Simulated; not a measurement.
# Mn2Cr, PBEsol: a self-consistent calculation at fixed positions

Program: an electronic-structure code (development build), plane waves with its own PAW datasets. The cell is a known structure type with other elements put in, at an estimated volume. It was generated, and needn't be a real material.

## Input

Lengths are in Å, energies in eV and positions fractional. Keys for the starting density, mixing and convergence are left out.

```yaml
crystal:
  lattice:
    - [2.71079868, 0.0, 0.0]
    - [-1.35539934, 2.34762053, 0.0]
    - [0.0, 0.0, 6.63993873]
  atoms:
    - { symbol: Mn, position: [0.0, 0.0, 0.0], spin: 3.89, spin_axis: [0.0, 0.0, 1.0] }
    - { symbol: Mn, position: [0.333333333, 0.666666667, 0.333333333], spin: 3.89, spin_axis: [0.86603, 0.0, -0.5] }
    - { symbol: Cr, position: [0.666666667, 0.333333333, 0.666666667], spin: 2.59, spin_axis: [-0.86603, 0.0, -0.5] }
kpoints:
  mp_grid: { grid: [8, 8, 3], shift: [0.0, 0.0, 0.5] }
magnetization:
  noncollinear: true
  spin_orbit: false
scf:
  occupations: { method: fermi_dirac, width: 0.0338 }
hamiltonian:
  pseudopotentials: { kind: paw }
  xc: pbesol
basis:
  ecutwfc: 420
```

## Result

The moments were held by a constraint that the input above leaves out: spin_locking {"lock_directions": true}.

- Free energy: -11084.8938 eV per cell, -3694.9646 eV per atom (its zero depends on the PAW datasets)
- Energy extrapolated to zero smearing: -11084.8839 eV per cell
- Valence electrons: 44
- k-points at the start of the run: 25
- Spin: spinor wavefunctions
- Total spin moment of the cell: about (1.7, 0.0, 1.0) μB

Electrons near each atom are the smooth valence density's integral over a sphere (radii in Å: Mn 1.40, Cr 1.40). The spheres may overlap, only waves up to 11 Å⁻¹ are summed, and the values aren't ionic charges. The spin moments are the program's own, under a smooth weight round each atom that overlaps its neighbours', so an atom can show some of a neighbour's spin and they needn't add up to the total.

| Atom | Electrons | Spin moment (x, y, z), μB |
|---|---|---|
| Mn 1 | 14.47 | 0.01, 0.00, 2.61 |
| Mn 2 | 14.47 | 2.27, 0.00, -1.30 |
| Cr 3 | 13.40 | -0.69, 0.00, -0.40 |

Long-wave Fourier components of the smooth valence density, as its integral over the cell times exp(-iG·r), in electrons:

| h k l | d, Å | Re | Im |
|---|---|---|---|
| 0 0 1 | 6.640 | 0.51 | -0.88 |
| 0 0 2 | 3.320 | 0.52 | 0.89 |
| 1 0 0 | 2.348 | 0.49 | -0.84 |
| 1 -1 0 | 2.348 | 0.49 | 0.84 |
| 0 1 0 | 2.348 | 0.49 | 0.84 |
| 1 0 1 | 2.213 | 0.48 | 0.83 |
| 1 0 -1 | 2.213 | 23.7 | 0.00 |
| 1 -1 1 | 2.213 | 23.7 | 0.00 |
| 1 -1 -1 | 2.213 | 0.48 | -0.83 |
| 0 1 1 | 2.213 | 23.7 | 0.00 |
| 0 1 -1 | 2.213 | 0.48 | -0.83 |
| 0 0 3 | 2.213 | 23.7 | 0.00 |
| 1 0 2 | 1.917 | 20.5 | 0.00 |
| 1 0 -2 | 1.917 | 0.45 | 0.78 |
